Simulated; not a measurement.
# GdNi2Cu2, r2SCAN +U: a self-consistent calculation at fixed positions

Program: an electronic-structure code (development build), plane waves with its own PAW datasets. The cell is a known structure type with other elements put in, then strained and with its atoms displaced. It was generated, and needn't be a real material.

## Input

Lengths are in Å, energies in eV and positions fractional. Keys for the starting density, mixing and convergence are left out.

```yaml
crystal:
  lattice:
    - [-0.011251, 4.036912, 0.027189]
    - [4.014121, -0.011251, 0.050885]
    - [1.942792, 1.981496, -4.632497]
  atoms:
    - { symbol: Gd, position: [0.036202, 0.983627, 0.05484], spin: 7.0 }
    - { symbol: Ni, position: [0.760117, 0.280016, 0.438654], spin: 2.0 }
    - { symbol: Ni, position: [0.225102, 0.836911, 0.468373], spin: 2.0 }
    - { symbol: Cu, position: [0.397103, 0.410952, 0.280608], spin: 1.0 }
    - { symbol: Cu, position: [0.634321, 0.632572, 0.740562], spin: 1.0 }
kpoints:
  mp_grid: { grid: [5, 5, 4], shift: [0.0, 0.5, 0.0] }
magnetization:
  spin_polarized: true
scf:
  occupations: { method: gaussian, width: 0.054 }
hamiltonian:
  pseudopotentials: { kind: paw }
  xc: r2scan
  hubbard:
    projectors: all-electron-ortho-atomic
    sites:
      - { species: Cu, l: d, u_eff: 3.28 }
      - { species: Gd, l: f, u_eff: 7.46 }
      - { species: Ni, l: d, u_eff: 5.29 }
basis:
  ecutwfc: 500
```

## Result

- Free energy: -34293.1554 eV per cell, -6858.6311 eV per atom (its zero depends on the PAW datasets)
- Energy extrapolated to zero smearing: -34293.1544 eV per cell
- Valence electrons: 92
- k-points at the start of the run: 51
- Spin: collinear
- Total spin moment of the cell: about 7.6 μB

Electrons near each atom are the smooth valence density's integral over a sphere (radii in Å: Gd 1.40, Ni 1.38, Cu 1.40). The spheres may overlap, only waves up to 11 Å⁻¹ are summed, and the values aren't ionic charges. The spin moments are the program's own, from other spheres that don't overlap.

| Atom | Electrons | Spin moment, μB |
|---|---|---|
| Gd 1 | 15.79 | 7.06 |
| Ni 2 | 18.22 | -0.87 |
| Ni 3 | 17.96 | 0.93 |
| Cu 4 | 19.56 | 0.00 |
| Cu 5 | 18.73 | 0.01 |

Long-wave Fourier components of the smooth valence density, as its integral over the cell times exp(-iG·r), in electrons:

| h k l | d, Å | Re | Im |
|---|---|---|---|
| 0 0 1 | 4.670 | -21.5 | -13.6 |
| 1 0 0 | 3.724 | -8.11 | -0.27 |
| 0 1 0 | 3.721 | -7.11 | 2.69 |
| 1 0 1 | 3.687 | -8.47 | -3.73 |
| 0 1 1 | 3.654 | -13.0 | 1.16 |
| 1 -1 0 | 2.854 | 14.5 | -12.4 |
| 1 1 1 | 2.838 | 8.89 | -11.9 |
| 0 1 -1 | 2.491 | 25.5 | 3.66 |
| 1 0 -1 | 2.482 | 24.0 | 1.61 |
| 1 1 0 | 2.455 | 34.8 | -9.57 |
| 1 0 2 | 2.449 | 26.1 | -13.1 |
| 1 -1 1 | 2.445 | 22.7 | 10.3 |
| 0 1 2 | 2.430 | 38.1 | -9.05 |
| 1 -1 -1 | 2.426 | 26.2 | 2.34 |

A later search on this cell and these settings reached a lower state, so the state above isn't the ground state.
